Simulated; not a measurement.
# Mn2In4, PBEsol with spin-orbit coupling: a self-consistent calculation at fixed positions

Program: an electronic-structure code (development build), plane waves with its own PAW datasets. The cell is a known structure type with other elements put in, at an estimated volume. It was generated, and needn't be a real material.

## Input

Lengths are in Å, energies in eV and positions fractional. Keys for the starting density, mixing and convergence are left out.

```yaml
crystal:
  lattice:
    - [-3.343347, 3.343347, 2.734826]
    - [3.343347, -3.343347, 2.734826]
    - [3.343347, 3.343347, -2.734826]
  atoms:
    - { symbol: Mn, position: [0.25, 0.25, 0.0] }
    - { symbol: Mn, position: [0.75, 0.75, 0.0] }
    - { symbol: In, position: [0.6623, 0.1623, 0.8246] }
    - { symbol: In, position: [0.1623, 0.3377, 0.5] }
    - { symbol: In, position: [0.3377, 0.8377, 0.1754] }
    - { symbol: In, position: [0.8377, 0.6623, 0.5] }
kpoints:
  mp_grid: { grid: [4, 4, 4], shift: [0.0, 0.0, 0.0] }
magnetization:
  noncollinear: true
  spin_orbit: true
scf:
  occupations: { method: fermi_dirac }
hamiltonian:
  pseudopotentials: { kind: paw_fr }
  xc: pbesol
basis:
  ecutwfc: 420
```

## Result

- Free energy: -29844.9508 eV per cell, -4974.1585 eV per atom (its zero depends on the PAW datasets)
- Energy extrapolated to zero smearing: -29844.8207 eV per cell
- Valence electrons: 82
- k-points at the start of the run: 64 (the crystal's symmetry wasn't imposed)
- Spin: spinor wavefunctions, with every site's spin moment under 0.01 μB

Electrons near each atom are the smooth valence density's integral over a sphere (radii in Å: Mn 1.40, In 1.40). The spheres may overlap, only waves up to 11 Å⁻¹ are summed, and the values aren't ionic charges.

| Atom | Electrons |
|---|---|
| Mn 1 | 14.36 |
| Mn 2 | 14.36 |
| In 3 | 11.47 |
| In 4 | 11.47 |
| In 5 | 11.47 |
| In 6 | 11.47 |

Long-wave Fourier components of the smooth valence density, as its integral over the cell times exp(-iG·r), in electrons:

| h k l | d, Å | Re | Im |
|---|---|---|---|
| 0 0 1 | 4.728 | 14.5 | 0.00 |
| 1 -1 0 | 4.728 | 14.5 | 0.00 |
| 1 -1 1 | 3.343 | 7.22 | 0.00 |
| 1 -1 -1 | 3.343 | 7.22 | 0.00 |
| 1 1 -1 | 2.735 | 8.17 | 0.00 |
| 1 0 1 | 2.624 | -20.1 | 0.00 |
| 0 1 1 | 2.624 | 20.1 | 0.00 |
| 0 1 -2 | 2.624 | -20.1 | 0.00 |
| 1 0 -2 | 2.624 | 20.1 | 0.00 |
| 1 -2 0 | 2.624 | -20.1 | 0.00 |
| 1 -2 1 | 2.624 | 20.1 | 0.00 |
| 2 -1 0 | 2.624 | 20.1 | 0.00 |
| 2 -1 -1 | 2.624 | -20.1 | 0.00 |
| 2 0 -1 | 2.367 | -23.8 | 0.00 |

A later search on this cell and these settings reached a lower state, so the state above isn't the ground state.
